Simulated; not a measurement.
# RbPd2Se2, PBE with spin-orbit coupling: a self-consistent calculation at fixed positions

Program: an electronic-structure code (development build), plane waves with its own PAW datasets. The cell is a known structure type with other elements put in, at an estimated volume. It was generated, and needn't be a real material.

## Input

Lengths are in Å, energies in eV and positions fractional. Keys for the starting density, mixing and convergence are left out.

```yaml
crystal:
  lattice:
    - [-2.91299642, 2.9274223, 0.0]
    - [2.91299642, 0.0, 7.02900746]
    - [2.91299642, 2.9274223, 0.0]
  atoms:
    - { symbol: Rb, position: [0.5, 0.0, 0.5] }
    - { symbol: Pd, position: [0.25, 0.5, 0.25], spin: 1, spin_axis: [0.70536, 0.70885, 0.0] }
    - { symbol: Pd, position: [0.75, 0.5, 0.75], spin: -1, spin_axis: [0.70536, 0.70885, 0.0] }
    - { symbol: Se, position: [0.1428, 0.2856, 0.8572] }
    - { symbol: Se, position: [0.8572, 0.7144, 0.1428] }
kpoints:
  mp_grid: { grid: [5, 3, 5], shift: [0.0, 0.0, 0.0] }
magnetization:
  noncollinear: true
  spin_orbit: true
scf:
  occupations: { method: gaussian, width: 0.0503 }
hamiltonian:
  pseudopotentials: { kind: paw_fr }
  xc: pbe
basis:
  ecutwfc: 420
```

## Result

- Free energy: -28158.4569 eV per cell, -5631.6914 eV per atom (its zero depends on the PAW datasets)
- Energy extrapolated to zero smearing: -28158.4517 eV per cell
- Valence electrons: 77
- k-points at the start of the run: 75
- Spin: spinor wavefunctions, with every site's spin moment under 0.01 μB

Electrons near each atom are the smooth valence density's integral over a sphere (radii in Å: Rb 1.40, Pd 1.40, Se 1.40). The spheres may overlap, only waves up to 11 Å⁻¹ are summed, and the values aren't ionic charges.

| Atom | Electrons |
|---|---|
| Rb 1 | 7.47 |
| Pd 2 | 17.37 |
| Pd 3 | 17.37 |
| Se 4 | 15.07 |
| Se 5 | 15.07 |

Long-wave Fourier components of the smooth valence density, as its integral over the cell times exp(-iG·r), in electrons:

| h k l | d, Å | Re | Im |
|---|---|---|---|
| 0 1 0 | 7.029 | -32.0 | 0.00 |
| 0 0 1 | 3.962 | 10.2 | 0.00 |
| 0 1 1 | 3.962 | 10.2 | 0.00 |
| 1 0 0 | 3.962 | 10.2 | 0.00 |
| 1 -1 0 | 3.962 | 10.2 | 0.00 |
| 0 2 0 | 3.514 | 9.37 | 0.00 |
| 0 1 -1 | 3.098 | -24.2 | 0.00 |
| 1 1 0 | 3.098 | -24.2 | 0.00 |
| 1 -2 0 | 3.098 | -24.2 | 0.00 |
| 0 2 1 | 3.098 | -24.2 | 0.00 |
| 1 0 1 | 2.927 | 2.60 | 0.00 |
| 1 -1 -1 | 2.913 | 2.59 | 0.00 |
| 1 1 1 | 2.702 | 20.4 | 0.00 |
| 1 -1 1 | 2.702 | 20.4 | 0.00 |

This state isn't known to be the ground state.
